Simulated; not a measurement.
# F4Bi2K2, a composed functional: a self-consistent calculation at fixed positions

Program: an electronic-structure code (development build), plane waves with its own PAW datasets. The cell is a known structure type with other elements put in, at an estimated volume. It was generated, and needn't be a real material.

## Input

Lengths are in Å, energies in eV and positions fractional. Keys for the starting density, mixing and convergence are left out.

```yaml
crystal:
  lattice:
    - [4.013925, 4.050854, 0.0]
    - [4.013925, -4.050854, 0.0]
    - [3.504989, 0.0, -5.024279]
  atoms:
    - { symbol: F, position: [0.538, 0.906, 0.726] }
    - { symbol: F, position: [0.094, 0.462, 0.774] }
    - { symbol: F, position: [0.462, 0.094, 0.274] }
    - { symbol: F, position: [0.906, 0.538, 0.226] }
    - { symbol: Bi, position: [0.1447, 0.8553, 0.75] }
    - { symbol: Bi, position: [0.8553, 0.1447, 0.25] }
    - { symbol: K, position: [0.6166, 0.3834, 0.75] }
    - { symbol: K, position: [0.3834, 0.6166, 0.25] }
kpoints:
  mp_grid: { grid: [2, 2, 2], shift: [0, 0, 0] }
magnetization:
  spin_polarized: false
scf:
  occupations: { method: cold, width: 0.1094 }
hamiltonian:
  pseudopotentials: { kind: paw }
  xc:
    exchange: pbe
    correlation: pbe
    exx: { coeff: 0.49, omega: 0.143 }
basis:
  ecutwfc: 420
```

## Result

The hybrid ran on the mesh above. Its free energy and density were then corrected to a 4×4×4 mesh, by adding the change that a PBE run showed between the two meshes.

- Free energy: -31118.1718 eV per cell, -3889.7715 eV per atom (its zero depends on the PAW datasets)
- Valence electrons: 76
- k-points at the start of the run: 6
- Spin: not polarised

Electrons near each atom are the smooth valence density's integral over a sphere (radii in Å: F 0.96, Bi 1.40, K 1.40). The spheres may overlap, only waves up to 11 Å⁻¹ are summed, and the values aren't ionic charges.

| Atom | Electrons |
|---|---|
| F 1 | 6.78 |
| F 2 | 6.78 |
| F 3 | 6.78 |
| F 4 | 6.78 |
| Bi 5 | 12.68 |
| Bi 6 | 12.68 |
| K 7 | 7.84 |
| K 8 | 7.84 |

Long-wave Fourier components of the smooth valence density, as its integral over the cell times exp(-iG·r), in electrons:

| h k l | d, Å | Re | Im |
|---|---|---|---|
| 0 1 0 | 5.109 | 2.23 | 0.00 |
| 1 0 0 | 5.109 | 2.23 | 0.00 |
| 0 1 1 | 4.804 | -16.0 | 0.00 |
| 1 0 1 | 4.804 | 16.0 | 0.00 |
| 1 -1 0 | 4.051 | -20.2 | 0.00 |
| 1 1 0 | 3.292 | 6.78 | 0.00 |
| 1 -1 1 | 3.154 | 9.75 | 0.00 |
| 1 -1 -1 | 3.154 | -9.75 | 0.00 |
| 1 1 2 | 2.983 | -7.79 | 0.00 |
| 0 1 -1 | 2.981 | 6.27 | 0.00 |
| 1 0 -1 | 2.981 | -6.27 | 0.00 |
| 0 2 1 | 2.844 | -37.8 | 0.00 |
| 2 0 1 | 2.844 | 37.8 | 0.00 |
| 0 1 2 | 2.800 | 2.31 | 0.00 |

This state isn't known to be the ground state.
